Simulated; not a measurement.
# W4Se2CaF6Ti, PBE +U: a self-consistent calculation at fixed positions

Program: an electronic-structure code (development build), plane waves with its own PAW datasets. The cell is a stack of two films. It was generated, and needn't be a real material.

## Input

Lengths are in Å, energies in eV and positions fractional. Keys for the starting density, mixing and convergence are left out.

```yaml
crystal:
  lattice:
    - [5.317633, -0.01054, -0.004168]
    - [2.667943, -4.557391, 0.00309]
    - [-0.009853, -0.014123, 12.465146]
  atoms:
    - { symbol: W, position: [0.714556, 0.073742, 0.200769], spin: 1.0 }
    - { symbol: W, position: [0.092351, 0.36219, 0.458255], spin: -1.0 }
    - { symbol: W, position: [0.058515, 0.382985, 0.072652], spin: 1.0 }
    - { symbol: W, position: [0.433878, 0.719605, 0.324017], spin: -1.0 }
    - { symbol: Se, position: [0.382615, 0.722075, 0.134712] }
    - { symbol: Se, position: [0.732694, 0.054352, 0.392376] }
    - { symbol: Ca, position: [0.398934, 0.983179, 0.603076] }
    - { symbol: F, position: [0.901813, 0.948392, 0.936413] }
    - { symbol: F, position: [0.241877, 0.781216, 0.69741] }
    - { symbol: F, position: [0.415759, 0.442844, 0.927846] }
    - { symbol: F, position: [0.272146, 0.322673, 0.727927] }
    - { symbol: F, position: [0.810312, 0.832519, 0.730307] }
    - { symbol: F, position: [0.923862, 0.496091, 0.938591] }
    - { symbol: Ti, position: [0.097862, 0.63501, 0.830735], spin: 1.0 }
kpoints:
  mp_grid: { grid: [4, 4, 2], shift: [0.5, 0.5, 0.5] }
magnetization:
  spin_polarized: true
scf:
  occupations: { method: fermi_dirac }
  lower_state_search: "off"
hamiltonian:
  pseudopotentials: { kind: paw }
  xc: pbe
  hubbard:
    projectors: all-electron-ortho-atomic
    sites: [{ species: Ti, l: d, u_eff: 2.75 }]
basis:
  ecutwfc: 420
```

## Result

- Free energy: -61633.2556 eV per cell, -4402.3754 eV per atom (its zero depends on the PAW datasets)
- Energy extrapolated to zero smearing: -61633.1181 eV per cell
- Valence electrons: 152
- k-points at the start of the run: 16
- Spin: collinear
- Total spin moment of the cell: about -0.5 μB

Electrons near each atom are the smooth valence density's integral over a sphere (radii in Å: W 1.40, Se 1.40, Ca 1.40, F 0.96, Ti 1.40). The spheres may overlap, only waves up to 11 Å⁻¹ are summed, and the values aren't ionic charges. The spin moments are the program's own, from other spheres that don't overlap.

| Atom | Electrons | Spin moment, μB |
|---|---|---|
| W 1 | 12.00 | -0.99 |
| W 2 | 12.02 | -2.23 |
| W 3 | 12.29 | 0.83 |
| W 4 | 12.02 | 1.12 |
| Se 5 | 14.97 | -0.03 |
| Se 6 | 14.99 | 0.03 |
| Ca 7 | 8.75 | -0.07 |
| F 8 | 6.68 | 0.00 |
| F 9 | 6.74 | -0.01 |
| F 10 | 6.70 | 0.00 |
| F 11 | 6.74 | -0.01 |
| F 12 | 6.74 | -0.01 |
| F 13 | 6.85 | 0.02 |
| Ti 14 | 11.75 | 0.32 |

Eigenvalues of the Hubbard occupation matrices (spin up; spin down):

- Ti 14 3d: 0.12 0.16 0.20 0.26 0.52; 0.09 0.11 0.15 0.18 0.25

Long-wave Fourier components of the smooth valence density, as its integral over the cell times exp(-iG·r), in electrons:

| h k l | d, Å | Re | Im |
|---|---|---|---|
| 0 0 1 | 12.465 | 8.24 | -11.1 |
| 0 0 2 | 6.233 | -5.86 | 6.78 |
| 1 1 0 | 4.600 | -4.55 | 18.5 |
| 1 0 0 | 4.584 | 3.63 | -12.2 |
| 0 1 0 | 4.552 | 0.05 | 12.7 |
| 1 1 -1 | 4.316 | 22.4 | 21.0 |
| 1 1 1 | 4.315 | -5.20 | -11.5 |
| 1 0 -1 | 4.306 | -5.39 | -20.9 |
| 1 0 1 | 4.299 | 27.5 | 15.6 |
| 0 1 1 | 4.279 | -27.3 | -1.61 |
| 0 1 -1 | 4.273 | -17.0 | 17.6 |
| 0 0 3 | 4.155 | 1.80 | -18.8 |
| 1 1 -2 | 3.701 | 10.5 | -14.4 |
| 1 1 2 | 3.701 | -37.9 | -8.99 |

This state isn't known to be the ground state.
